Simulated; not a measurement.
# Pt8Ti, PBE with spin-orbit coupling: a self-consistent calculation at fixed positions

Program: an electronic-structure code (development build), plane waves with its own PAW datasets. The cell is strained, with displaced atoms. It was generated, and needn't be a real material.

## Input

Lengths are in Å, energies in eV and positions fractional. Keys for the starting density, mixing and convergence are left out.

```yaml
crystal:
  lattice:
    - [-0.004996, 0.014717, 3.840184]
    - [4.042175, -4.09376, 1.899069]
    - [4.032705, 4.079295, -1.909724]
  atoms:
    - { symbol: Pt, position: [0.379618, 0.988235, 0.704684] }
    - { symbol: Pt, position: [0.377733, 0.320953, 0.96505] }
    - { symbol: Pt, position: [0.65899, 0.999823, 0.288023] }
    - { symbol: Pt, position: [0.643309, 0.669503, 0.927262] }
    - { symbol: Ti, position: [0.921882, 0.03059, 0.988932] }
    - { symbol: Pt, position: [0.980289, 0.31917, 0.353734] }
    - { symbol: Pt, position: [0.313346, 0.672323, 0.336607] }
    - { symbol: Pt, position: [0.03998, 0.660882, 0.681885] }
    - { symbol: Pt, position: [0.69206, 0.330533, 0.668232] }
kpoints:
  mp_grid: { grid: [5, 3, 3], shift: [0.0, 0.5, 0.5] }
magnetization:
  noncollinear: true
  spin_orbit: true
scf:
  occupations: { method: fermi_dirac }
hamiltonian:
  pseudopotentials: { kind: paw_fr }
  xc: pbe
basis:
  ecutwfc: 420
```

## Result

- Free energy: -102957.8813 eV per cell, -11439.7646 eV per atom (its zero depends on the PAW datasets)
- Energy extrapolated to zero smearing: -102957.7641 eV per cell
- Valence electrons: 156
- k-points at the start of the run: 23
- Spin: spinor wavefunctions, with every site's spin moment under 0.01 μB

Electrons near each atom are the smooth valence density's integral over a sphere (radii in Å: Pt 1.40, Ti 1.40). The spheres may overlap, only waves up to 11 Å⁻¹ are summed, and the values aren't ionic charges.

| Atom | Electrons |
|---|---|
| Pt 1 | 17.74 |
| Pt 2 | 17.65 |
| Pt 3 | 17.27 |
| Pt 4 | 17.83 |
| Ti 5 | 11.97 |
| Pt 6 | 17.26 |
| Pt 7 | 17.08 |
| Pt 8 | 17.63 |
| Pt 9 | 17.59 |

Long-wave Fourier components of the smooth valence density, as its integral over the cell times exp(-iG·r), in electrons:

| h k l | d, Å | Re | Im |
|---|---|---|---|
| 0 1 0 | 5.759 | -2.68 | -2.01 |
| 0 0 1 | 5.739 | -0.24 | 12.7 |
| 0 1 -1 | 4.094 | 6.23 | 5.04 |
| 0 1 1 | 4.037 | 0.19 | -6.95 |
| 1 0 0 | 3.487 | -9.85 | 5.53 |
| 1 0 -1 | 3.471 | -11.6 | 10.2 |
| 1 1 -1 | 3.466 | -8.27 | 10.4 |
| 1 1 0 | 3.464 | 1.18 | 3.39 |
| 0 2 0 | 2.880 | -7.49 | -3.11 |
| 0 0 2 | 2.869 | -15.1 | 15.4 |
| 1 -1 0 | 2.659 | -13.4 | 6.05 |
| 1 0 1 | 2.652 | -9.32 | -0.51 |
| 1 -1 -1 | 2.644 | -0.83 | -2.16 |
| 1 2 -1 | 2.638 | -0.46 | -5.97 |

This state isn't known to be the ground state.
